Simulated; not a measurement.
# W2, r2SCAN: a self-consistent calculation at fixed positions

Program: an electronic-structure code (development build), plane waves with its own PAW datasets. The cell matches entry 9006515 of the Crystallography Open Database, at 1.009 times its volume per atom.

## Input

Lengths are in Å, energies in eV and positions fractional. Keys for the starting density, mixing and convergence are left out.

```yaml
crystal:
  lattice:
    - [0.0, 0.0, 3.22288379]
    - [-3.22288379, 3.22288379, 0.0]
    - [1.6114419, 1.6114419, -1.6114419]
  atoms:
    - { symbol: W, position: [0.0, 0.0, 0.0] }
    - { symbol: W, position: [0.5, 0.5, 0.0] }
kpoints:
  mp_grid: { grid: [7, 4, 8], shift: [0.0, 0.0, 0.0] }
magnetization:
  spin_polarized: true
scf:
  occupations: { method: fermi_dirac }
hamiltonian:
  pseudopotentials: { kind: paw }
  xc: r2scan
basis:
  ecutwfc: 500
```

## Result

- Free energy: -20794.5438 eV per cell, -10397.2719 eV per atom (its zero depends on the PAW datasets)
- Energy extrapolated to zero smearing: -20794.5324 eV per cell
- Valence electrons: 28
- k-points at the start of the run: 87
- Spin: collinear, with every site's spin moment under 0.01 μB

Electrons near each atom are the smooth valence density's integral over a sphere (radii in Å: W 1.40). The spheres may overlap, only waves up to 11 Å⁻¹ are summed, and the values aren't ionic charges.

| Atom | Electrons |
|---|---|
| W 1 | 12.51 |
| W 2 | 12.51 |

Long-wave Fourier components of the smooth valence density, as its integral over the cell times exp(-iG·r), in electrons:

| h k l | d, Å | Re | Im |
|---|---|---|---|
| 0 0 1 | 2.279 | 9.83 | 0.00 |
| 1 1 0 | 2.279 | 9.84 | 0.00 |
| 1 1 -1 | 2.279 | 9.84 | 0.00 |
| 1 -1 0 | 2.279 | 9.84 | 0.00 |
| 1 -1 -1 | 2.279 | 9.84 | 0.00 |
| 0 2 0 | 2.279 | 9.85 | 0.00 |
| 0 2 1 | 1.611 | 4.51 | 0.00 |
| 0 2 -1 | 1.611 | 4.51 | 0.00 |
| 2 0 -1 | 1.611 | 4.50 | 0.00 |
| 1 1 1 | 1.316 | 2.23 | 0.00 |
| 1 1 -2 | 1.316 | 2.23 | 0.00 |
| 1 -1 1 | 1.316 | 2.23 | 0.00 |
| 1 -1 -2 | 1.316 | 2.23 | 0.00 |
| 2 0 0 | 1.316 | 2.24 | 0.00 |

This state isn't known to be the ground state.
